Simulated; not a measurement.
# Sb2Fe2Cl2S4, PBE: a self-consistent calculation at fixed positions

Program: an electronic-structure code (development build), plane waves with its own PAW datasets. The cell is a known structure type with other elements put in, then strained and with its atoms displaced. It was generated, and needn't be a real material.

## Input

Lengths are in Å, energies in eV and positions fractional. Keys for the starting density, mixing and convergence are left out.

```yaml
crystal:
  lattice:
    - [0.014589, 3.723515, -0.033414]
    - [5.885894, -1.83775, 0.099758]
    - [0.046484, 0.082798, -9.073094]
  atoms:
    - { symbol: Sb, position: [0.305003, 0.570157, 0.315349] }
    - { symbol: Sb, position: [0.705284, 0.427365, 0.696327] }
    - { symbol: Fe, position: [0.007721, 0.994667, 0.008122] }
    - { symbol: Fe, position: [0.989837, 0.005349, 0.500703] }
    - { symbol: Cl, position: [0.383775, 0.717119, 0.926308] }
    - { symbol: Cl, position: [0.636754, 0.267577, 0.070329] }
    - { symbol: S, position: [0.360929, 0.709133, 0.552715] }
    - { symbol: S, position: [0.656999, 0.301611, 0.444473] }
    - { symbol: S, position: [0.932312, 0.825572, 0.262571] }
    - { symbol: S, position: [0.08665, 0.166414, 0.738885] }
kpoints:
  mp_grid: { grid: [5, 3, 2], shift: [0.0, 0.5, 0.0] }
magnetization:
  spin_polarized: false
scf:
  occupations: { method: methfessel_paxton, width: 0.0755 }
  lower_state_search: "off"
hamiltonian:
  pseudopotentials: { kind: paw }
  xc: pbe
basis:
  ecutwfc: 420
```

## Result

- Free energy: -27697.4416 eV per cell, -2769.7442 eV per atom (its zero depends on the PAW datasets)
- Energy extrapolated to zero smearing: -27697.4426 eV per cell
- Valence electrons: 100
- k-points at the start of the run: 16
- Spin: not polarised

Electrons near each atom are the smooth valence density's integral over a sphere (radii in Å: Sb 1.40, Fe 1.40, Cl 1.28, S 1.32). The spheres may overlap, only waves up to 11 Å⁻¹ are summed, and the values aren't ionic charges.

| Atom | Electrons |
|---|---|
| Sb 1 | 13.27 |
| Sb 2 | 13.16 |
| Fe 3 | 15.15 |
| Fe 4 | 15.47 |
| Cl 5 | 6.16 |
| Cl 6 | 6.16 |
| S 7 | 5.46 |
| S 8 | 5.43 |
| S 9 | 5.46 |
| S 10 | 5.45 |

Long-wave Fourier components of the smooth valence density, as its integral over the cell times exp(-iG·r), in electrons:

| h k l | d, Å | Re | Im |
|---|---|---|---|
| 0 0 1 | 9.072 | -9.58 | -0.31 |
| 0 1 0 | 5.893 | 6.14 | -0.05 |
| 0 1 -1 | 4.963 | -1.49 | 1.16 |
| 0 1 1 | 4.922 | 17.9 | -0.41 |
| 0 0 2 | 4.536 | 15.0 | 0.04 |
| 0 1 -2 | 3.610 | 42.1 | 3.31 |
| 0 1 2 | 3.579 | 23.1 | -2.49 |
| 1 0 0 | 3.558 | 14.6 | 0.65 |
| 1 -1 0 | 3.542 | 18.6 | 0.53 |
| 1 0 1 | 3.329 | -9.88 | -1.16 |
| 1 -1 1 | 3.322 | 9.37 | -3.12 |
| 1 0 -1 | 3.296 | 10.0 | -0.10 |
| 1 -1 -1 | 3.277 | -10.0 | -1.74 |
| 0 0 3 | 3.024 | 15.6 | -3.38 |

This state isn't known to be the ground state.
